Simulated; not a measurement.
# GdB2Ru3, r2SCAN: a self-consistent calculation at fixed positions

Program: an electronic-structure code (development build), plane waves with its own PAW datasets. The cell matches entry 4331424 of the Crystallography Open Database, at 0.995 times its volume per atom.

## Input

Lengths are in Å, energies in eV and positions fractional. Keys for the starting density, mixing and convergence are left out.

```yaml
crystal:
  lattice:
    - [5.4844039, 0.0, 0.0]
    - [-2.74220195, 4.74963555, 0.0]
    - [0.0, 0.0, 3.01926768]
  atoms:
    - { symbol: Gd, position: [0.0, 0.0, 0.0] }
    - { symbol: B, position: [0.3333, 0.6667, 0.0] }
    - { symbol: B, position: [0.6666, 0.3333, 0.0] }
    - { symbol: Ru, position: [0.5, 0.0, 0.5] }
    - { symbol: Ru, position: [0.5, 0.5, 0.5] }
    - { symbol: Ru, position: [0.0, 0.5, 0.5] }
kpoints:
  mp_grid: { grid: [4, 4, 6], shift: [0.0, 0.0, 0.0] }
magnetization:
  spin_polarized: false
scf:
  occupations: { method: fermi_dirac, width: 0.0581 }
  lower_state_search: standard
hamiltonian:
  pseudopotentials: { kind: paw }
  xc: r2scan
basis:
  ecutwfc: 500
```

## Result

- Free energy: -27326.1752 eV per cell, -4554.3625 eV per atom (its zero depends on the PAW datasets)
- Energy extrapolated to zero smearing: -27326.1341 eV per cell
- Valence electrons: 72
- k-points at the start of the run: 52 (the crystal's symmetry wasn't imposed)
- Spin: not polarised

Electrons near each atom are the smooth valence density's integral over a sphere (radii in Å: Gd 1.40, B 1.15, Ru 1.40). The spheres may overlap, only waves up to 11 Å⁻¹ are summed, and the values aren't ionic charges.

| Atom | Electrons |
|---|---|
| Gd 1 | 15.95 |
| B 2 | 3.17 |
| B 3 | 3.17 |
| Ru 4 | 15.54 |
| Ru 5 | 15.54 |
| Ru 6 | 15.54 |

Long-wave Fourier components of the smooth valence density, as its integral over the cell times exp(-iG·r), in electrons:

| h k l | d, Å | Re | Im |
|---|---|---|---|
| 0 1 0 | 4.750 | -1.04 | 0.00 |
| 1 0 0 | 4.750 | -1.04 | 0.00 |
| 1 -1 0 | 4.750 | -1.04 | 0.00 |
| 0 0 1 | 3.019 | -15.8 | 0.00 |
| 1 1 0 | 2.742 | 3.00 | 0.00 |
| 1 -2 0 | 2.742 | 3.00 | 0.00 |
| 2 -1 0 | 2.742 | 3.00 | 0.00 |
| 0 1 1 | 2.548 | 16.1 | 0.00 |
| 0 1 -1 | 2.548 | 16.1 | 0.00 |
| 1 0 1 | 2.548 | 16.1 | 0.00 |
| 1 0 -1 | 2.548 | 16.1 | 0.00 |
| 1 -1 1 | 2.548 | 16.1 | 0.00 |
| 1 -1 -1 | 2.548 | 16.1 | 0.00 |
| 0 2 0 | 2.375 | 29.7 | 0.00 |

This state isn't known to be the ground state.
